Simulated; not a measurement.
# Au4In2Lu2, PBE with spin-orbit coupling: a self-consistent calculation at fixed positions

Program: an electronic-structure code (development build), plane waves with its own PAW datasets. The cell is strained, with displaced atoms. It was generated, and needn't be a real material.

## Input

Lengths are in Å, energies in eV and positions fractional. Keys for the starting density, mixing and convergence are left out.

```yaml
crystal:
  lattice:
    - [-3.378485, 0.037924, 3.313164]
    - [3.432359, -0.158431, 3.367038]
    - [-0.196355, 6.999044, -0.120507]
  atoms:
    - { symbol: Au, position: [0.987521, 0.495042, 0.251272] }
    - { symbol: Au, position: [0.508353, 0.001995, 0.75014] }
    - { symbol: Au, position: [0.024411, 0.493034, 0.742674] }
    - { symbol: Au, position: [0.493291, 0.991054, 0.252447] }
    - { symbol: In, position: [0.051917, 0.017503, 0.99858] }
    - { symbol: In, position: [0.51005, 0.494337, 0.507322] }
    - { symbol: Lu, position: [0.977437, 0.984498, 0.491469] }
    - { symbol: Lu, position: [0.508289, 0.535629, 0.006812] }
kpoints:
  mp_grid: { grid: [4, 4, 3], shift: [0.5, 0.5, 0.0] }
magnetization:
  noncollinear: true
  spin_orbit: true
scf:
  occupations: { method: fermi_dirac }
hamiltonian:
  pseudopotentials: { kind: paw_fr }
  xc: pbe
basis:
  ecutwfc: 420
```

## Result

- Free energy: -93450.7256 eV per cell, -11681.3407 eV per atom (its zero depends on the PAW datasets)
- Energy extrapolated to zero smearing: -93450.6798 eV per cell
- Valence electrons: 152
- k-points at the start of the run: 24
- Spin: spinor wavefunctions, with every site's spin moment under 0.01 μB

Electrons near each atom are the smooth valence density's integral over a sphere (radii in Å: Au 1.40, In 1.40, Lu 1.40). The spheres may overlap, only waves up to 11 Å⁻¹ are summed, and the values aren't ionic charges.

| Atom | Electrons |
|---|---|
| Au 1 | 17.95 |
| Au 2 | 17.93 |
| Au 3 | 17.91 |
| Au 4 | 17.98 |
| In 5 | 11.54 |
| In 6 | 11.53 |
| Lu 7 | 22.95 |
| Lu 8 | 22.95 |

Long-wave Fourier components of the smooth valence density, as its integral over the cell times exp(-iG·r), in electrons:

| h k l | d, Å | Re | Im |
|---|---|---|---|
| 0 0 1 | 6.987 | -1.16 | -1.59 |
| 0 1 0 | 4.800 | 0.37 | 4.78 |
| 1 0 0 | 4.731 | -0.89 | 0.47 |
| 0 1 -1 | 4.081 | -21.4 | 2.35 |
| 1 0 1 | 3.944 | -19.5 | -5.89 |
| 1 0 -1 | 3.891 | -23.6 | -4.49 |
| 0 1 1 | 3.842 | -18.1 | 1.26 |
| 0 0 2 | 3.494 | 1.34 | -0.81 |
| 1 -1 0 | 3.401 | 1.37 | 4.00 |
| 1 1 0 | 3.338 | -0.02 | -4.79 |
| 1 -1 1 | 3.128 | -2.62 | 0.19 |
| 1 1 -1 | 3.054 | 4.46 | -10.7 |
| 1 -1 -1 | 2.992 | 3.36 | 2.19 |
| 1 1 1 | 2.973 | -4.46 | -12.9 |

This state isn't known to be the ground state.
